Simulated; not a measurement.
# ReNaSi, a composed functional: a self-consistent calculation at fixed positions

Program: an electronic-structure code (development build), plane waves with its own PAW datasets. The cell is a known structure type with other elements put in, then strained and with its atoms displaced. It was generated, and needn't be a real material.

## Input

Lengths are in Å, energies in eV and positions fractional. Keys for the starting density, mixing and convergence are left out.

```yaml
crystal:
  lattice:
    - [0.05402, 3.16575, 3.412629]
    - [3.140983, 0.152315, 3.314335]
    - [3.254618, 3.181091, 0.03868]
  atoms:
    - { symbol: Re, position: [0.995099, 0.996275, 0.988156] }
    - { symbol: Na, position: [0.504086, 0.501439, 0.513888] }
    - { symbol: Si, position: [0.259532, 0.245401, 0.257978] }
kpoints:
  mp_grid: { grid: [5, 5, 5], shift: [0.5, 0.0, 0.5] }
magnetization:
  spin_polarized: false
scf:
  occupations: { method: fermi_dirac }
  lower_state_search: "off"
hamiltonian:
  pseudopotentials: { kind: paw }
  xc: { exchange: r2scan, correlation: pbe }
basis:
  ecutwfc: 500
```

## Result

- Free energy: -13002.7157 eV per cell, -4334.2386 eV per atom (its zero depends on the PAW datasets)
- Energy extrapolated to zero smearing: -13002.6474 eV per cell
- Valence electrons: 28
- k-points at the start of the run: 63
- Spin: not polarised

Electrons near each atom are the smooth valence density's integral over a sphere (radii in Å: Re 1.40, Na 1.40, Si 1.40). The spheres may overlap, only waves up to 11 Å⁻¹ are summed, and the values aren't ionic charges.

| Atom | Electrons |
|---|---|
| Re 1 | 13.23 |
| Na 2 | 8.49 |
| Si 3 | 3.23 |

Long-wave Fourier components of the smooth valence density, as its integral over the cell times exp(-iG·r), in electrons:

| h k l | d, Å | Re | Im |
|---|---|---|---|
| 1 1 1 | 3.792 | 2.94 | 4.04 |
| 0 0 1 | 3.730 | 2.66 | -0.39 |
| 1 0 0 | 3.696 | 2.60 | -1.24 |
| 0 1 0 | 3.552 | 2.53 | -1.28 |
| 1 1 0 | 3.341 | 14.6 | 0.33 |
| 0 1 1 | 3.167 | 14.2 | 0.26 |
| 1 0 1 | 3.092 | 14.0 | 0.28 |
| 1 0 -1 | 2.322 | 12.0 | 0.10 |
| 2 1 1 | 2.320 | 11.9 | 0.03 |
| 1 2 1 | 2.276 | 11.7 | 0.09 |
| 1 1 2 | 2.275 | 11.5 | -0.10 |
| 0 1 -1 | 2.222 | 11.3 | 0.18 |
| 1 -1 0 | 2.155 | 10.9 | -0.06 |
| 2 1 0 | 2.015 | -0.72 | 0.56 |

This state isn't known to be the ground state.
